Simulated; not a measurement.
# Ni4Ga8Nd4, r2SCAN: a self-consistent calculation at fixed positions

Program: an electronic-structure code (development build), plane waves with its own PAW datasets. The cell is a slab in vacuum. It was generated, and needn't be a real material.

## Input

Lengths are in Å, energies in eV and positions fractional. Keys for the starting density, mixing and convergence are left out.

```yaml
crystal:
  lattice:
    - [3.986447, 0.0, 0.0]
    - [-0.053859, 4.045521, 0.0]
    - [0.0, 0.0, 32.66199016]
  atoms:
    - { symbol: Ni, position: [0.512552, 0.686362, 0.37596737] }
    - { symbol: Ni, position: [0.504906, 0.183562, 0.63513771] }
    - { symbol: Ni, position: [0.50156, 0.665571, 0.2883437] }
    - { symbol: Ni, position: [0.490994, 0.16456, 0.54608988] }
    - { symbol: Ga, position: [0.492103, 0.18094, 0.33388744] }
    - { symbol: Ga, position: [0.506521, 0.673904, 0.59386258] }
    - { symbol: Nd, position: [0.992844, 0.156972, 0.26024134] }
    - { symbol: Nd, position: [0.982974, 0.697268, 0.51981992] }
    - { symbol: Nd, position: [0.009603, 0.174599, 0.40291124] }
    - { symbol: Nd, position: [0.998274, 0.672947, 0.66346757] }
    - { symbol: Ga, position: [0.480628, 0.680418, 0.44099913] }
    - { symbol: Ga, position: [0.49492, 0.20535, 0.70228547] }
    - { symbol: Ga, position: [0.505686, 0.159641, 0.48099501] }
    - { symbol: Ga, position: [0.500504, 0.689312, 0.73975866] }
    - { symbol: Ga, position: [0.017675, 0.689884, 0.33164679] }
    - { symbol: Ga, position: [0.004532, 0.187709, 0.59260357] }
kpoints:
  mp_grid: { grid: [5, 5, 1], shift: [0.0, 0.0, 0.0] }
magnetization:
  spin_polarized: false
scf:
  occupations: { method: fermi_dirac }
  lower_state_search: standard
hamiltonian:
  pseudopotentials: { kind: paw }
  xc: r2scan
efield:
  axis: 3
  dipole_correction: true
basis:
  ecutwfc: 500
```

## Result

- Free energy: -83078.4327 eV per cell, -5192.4020 eV per atom (its zero depends on the PAW datasets)
- Energy extrapolated to zero smearing: -83077.6736 eV per cell
- Valence electrons: 232
- k-points at the start of the run: 13
- Spin: not polarised

Electrons near each atom are the smooth valence density's integral over a sphere (radii in Å: Ni 1.38, Ga 1.40, Nd 1.40). The spheres may overlap, only waves up to 11 Å⁻¹ are summed, and the values aren't ionic charges.

| Atom | Electrons |
|---|---|
| Ni 1 | 18.10 |
| Ni 2 | 18.03 |
| Ni 3 | 17.74 |
| Ni 4 | 18.02 |
| Ga 5 | 12.30 |
| Ga 6 | 12.28 |
| Nd 7 | 11.52 |
| Nd 8 | 11.57 |
| Nd 9 | 11.58 |
| Nd 10 | 11.60 |
| Ga 11 | 12.51 |
| Ga 12 | 12.40 |
| Ga 13 | 12.53 |
| Ga 14 | 11.91 |
| Ga 15 | 12.33 |
| Ga 16 | 12.27 |

Long-wave Fourier components of the smooth valence density, as its integral over the cell times exp(-iG·r), in electrons:

| h k l | d, Å | Re | Im |
|---|---|---|---|
| 0 0 1 | 32.662 | -143 | -8.75 |
| 0 0 2 | 16.331 | -9.25 | -0.85 |
| 0 0 3 | 10.887 | 58.6 | 18.7 |
| 0 0 4 | 8.165 | -11.6 | -22.8 |
| 0 0 5 | 6.532 | -15.5 | 10.6 |
| 0 0 6 | 5.444 | -4.80 | 1.80 |
| 0 0 7 | 4.666 | 11.7 | -3.27 |
| 0 0 8 | 4.083 | 9.76 | -1.94 |
| 0 1 0 | 4.045 | 2.16 | 1.28 |
| 0 1 1 | 4.015 | 14.6 | 12.5 |
| 0 1 -1 | 4.015 | -26.4 | -0.72 |
| 1 0 0 | 3.986 | -67.7 | -0.89 |
| 1 0 1 | 3.957 | 41.2 | -9.88 |
| 1 0 -1 | 3.957 | 42.9 | 11.2 |

This state isn't known to be the ground state.
